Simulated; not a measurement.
# V2N6Ca6, r2SCAN: a self-consistent calculation at fixed positions

Program: an electronic-structure code (development build), plane waves with its own PAW datasets. The cell is strained, with displaced atoms. It was generated, and needn't be a real material.

## Input

Lengths are in Å, energies in eV and positions fractional. Keys for the starting density, mixing and convergence are left out.

```yaml
crystal:
  lattice:
    - [4.269254, 5.167846, -0.025989]
    - [4.256216, -5.157115, 0.091727]
    - [-0.038963, 0.057429, -4.99451]
  atoms:
    - { symbol: V, position: [0.303541, 0.700981, 0.749406] }
    - { symbol: V, position: [0.691981, 0.304022, 0.244273] }
    - { symbol: "N", position: [0.126821, 0.87677, 0.756815] }
    - { symbol: "N", position: [0.873063, 0.121374, 0.252071] }
    - { symbol: "N", position: [0.184834, 0.438075, 0.743749] }
    - { symbol: "N", position: [0.811919, 0.570876, 0.249399] }
    - { symbol: "N", position: [0.431924, 0.183265, 0.241731] }
    - { symbol: "N", position: [0.570297, 0.815734, 0.750056] }
    - { symbol: Ca, position: [0.104748, 0.896448, 0.250744] }
    - { symbol: Ca, position: [0.887579, 0.108434, 0.750325] }
    - { symbol: Ca, position: [0.599439, 0.828002, 0.244968] }
    - { symbol: Ca, position: [0.404257, 0.172526, 0.743197] }
    - { symbol: Ca, position: [0.828628, 0.597892, 0.751193] }
    - { symbol: Ca, position: [0.168245, 0.39824, 0.248589] }
kpoints:
  mp_grid: { grid: [3, 3, 4], shift: [0.5, 0.0, 0.0] }
magnetization:
  spin_polarized: false
scf:
  occupations: { method: fermi_dirac }
  lower_state_search: "off"
hamiltonian:
  pseudopotentials: { kind: paw }
  xc: r2scan
basis:
  ecutwfc: 500
```

## Result

- Free energy: -19090.5941 eV per cell, -1363.6139 eV per atom (its zero depends on the PAW datasets)
- Energy extrapolated to zero smearing: -19090.5919 eV per cell
- Valence electrons: 116
- k-points at the start of the run: 19
- Spin: not polarised

Electrons near each atom are the smooth valence density's integral over a sphere (radii in Å: V 1.40, N 1.02, Ca 1.40). The spheres may overlap, only waves up to 11 Å⁻¹ are summed, and the values aren't ionic charges.

| Atom | Electrons |
|---|---|
| V 1 | 13.51 |
| V 2 | 13.41 |
| N 3 | 4.95 |
| N 4 | 4.93 |
| N 5 | 4.90 |
| N 6 | 4.89 |
| N 7 | 4.92 |
| N 8 | 4.89 |
| Ca 9 | 8.59 |
| Ca 10 | 8.57 |
| Ca 11 | 8.59 |
| Ca 12 | 8.57 |
| Ca 13 | 8.57 |
| Ca 14 | 8.56 |

Long-wave Fourier components of the smooth valence density, as its integral over the cell times exp(-iG·r), in electrons:

| h k l | d, Å | Re | Im |
|---|---|---|---|
| 1 0 0 | 6.582 | 1.23 | 0.56 |
| 0 1 0 | 6.564 | 2.18 | 0.06 |
| 1 -1 0 | 5.161 | -9.40 | -0.37 |
| 0 0 1 | 4.993 | 0.59 | -0.01 |
| 1 1 0 | 4.262 | 4.67 | 0.16 |
| 0 1 -1 | 4.026 | 16.3 | 0.20 |
| 1 0 1 | 3.983 | 15.7 | 0.52 |
| 1 0 -1 | 3.973 | -16.0 | 0.66 |
| 0 1 1 | 3.924 | -16.0 | -0.04 |
| 1 -1 1 | 3.631 | -6.74 | -1.60 |
| 1 -1 -1 | 3.548 | 6.19 | 0.94 |
| 2 0 0 | 3.291 | -14.1 | -0.68 |
| 0 2 0 | 3.282 | -14.1 | 0.16 |
| 1 1 -1 | 3.267 | 0.32 | -0.44 |

This state isn't known to be the ground state.
